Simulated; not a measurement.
# Hf4Si4Cu4, a composed functional: a self-consistent calculation at fixed positions

Program: an electronic-structure code (development build), plane waves with its own PAW datasets. The cell is a known structure type with other elements put in, then strained and with its atoms displaced. It was generated, and needn't be a real material.

## Input

Lengths are in Å, energies in eV and positions fractional. Keys for the starting density, mixing and convergence are left out.

```yaml
crystal:
  lattice:
    - [6.612267, -0.006939, 0.036694]
    - [-0.004091, 3.965612, -0.009423]
    - [0.042251, -0.018402, 7.704222]
  atoms:
    - { symbol: Hf, position: [0.017277, 0.222929, 0.187422] }
    - { symbol: Hf, position: [0.483394, 0.716839, 0.680302] }
    - { symbol: Hf, position: [0.538558, 0.268158, 0.355606] }
    - { symbol: Hf, position: [0.960656, 0.766457, 0.820675] }
    - { symbol: Si, position: [0.747033, 0.195573, 0.639541] }
    - { symbol: Si, position: [0.726882, 0.77235, 0.125871] }
    - { symbol: Si, position: [0.281796, 0.227332, 0.852048] }
    - { symbol: Si, position: [0.242037, 0.819722, 0.367844] }
    - { symbol: Cu, position: [0.14966, 0.257075, 0.557878] }
    - { symbol: Cu, position: [0.359586, 0.73488, 0.074113] }
    - { symbol: Cu, position: [0.657616, 0.244866, 0.930273] }
    - { symbol: Cu, position: [0.842943, 0.788873, 0.462667] }
kpoints:
  mp_grid: { grid: [3, 5, 3], shift: [0.5, 0.5, 0.5] }
magnetization:
  spin_polarized: false
scf:
  occupations: { method: fermi_dirac, width: 0.0257 }
  lower_state_search: "off"
hamiltonian:
  pseudopotentials: { kind: paw }
  xc: { exchange: b88, correlation: lda }
basis:
  ecutwfc: 420
```

## Result

- Free energy: -92639.8585 eV per cell, -7719.9882 eV per atom (its zero depends on the PAW datasets)
- Energy extrapolated to zero smearing: -92639.8506 eV per cell
- Valence electrons: 196
- k-points at the start of the run: 23
- Spin: not polarised

Electrons near each atom are the smooth valence density's integral over a sphere (radii in Å: Hf 1.40, Si 1.40, Cu 1.40). The spheres may overlap, only waves up to 11 Å⁻¹ are summed, and the values aren't ionic charges.

| Atom | Electrons |
|---|---|
| Hf 1 | 23.92 |
| Hf 2 | 24.08 |
| Hf 3 | 24.01 |
| Hf 4 | 23.92 |
| Si 5 | 3.91 |
| Si 6 | 3.58 |
| Si 7 | 3.51 |
| Si 8 | 3.63 |
| Cu 9 | 18.68 |
| Cu 10 | 18.58 |
| Cu 11 | 18.77 |
| Cu 12 | 18.75 |

Long-wave Fourier components of the smooth valence density, as its integral over the cell times exp(-iG·r), in electrons:

| h k l | d, Å | Re | Im |
|---|---|---|---|
| 0 0 1 | 7.704 | -7.51 | 4.56 |
| 1 0 0 | 6.612 | -1.82 | 8.08 |
| 1 0 1 | 5.045 | -1.90 | -2.27 |
| 1 0 -1 | 4.990 | 7.39 | 1.61 |
| 0 1 0 | 3.966 | 3.41 | -0.72 |
| 0 0 2 | 3.852 | 0.70 | 1.38 |
| 0 1 -1 | 3.533 | 39.8 | 7.96 |
| 0 1 1 | 3.519 | -38.4 | 1.09 |
| 1 -1 0 | 3.404 | 13.8 | 7.52 |
| 1 1 0 | 3.398 | 12.8 | 2.69 |
| 1 0 2 | 3.344 | -43.2 | -0.88 |
| 1 0 -2 | 3.312 | 33.1 | 5.44 |
| 2 0 0 | 3.306 | 43.3 | 0.46 |
| 1 -1 1 | 3.125 | -32.9 | 6.11 |

This state isn't known to be the ground state.
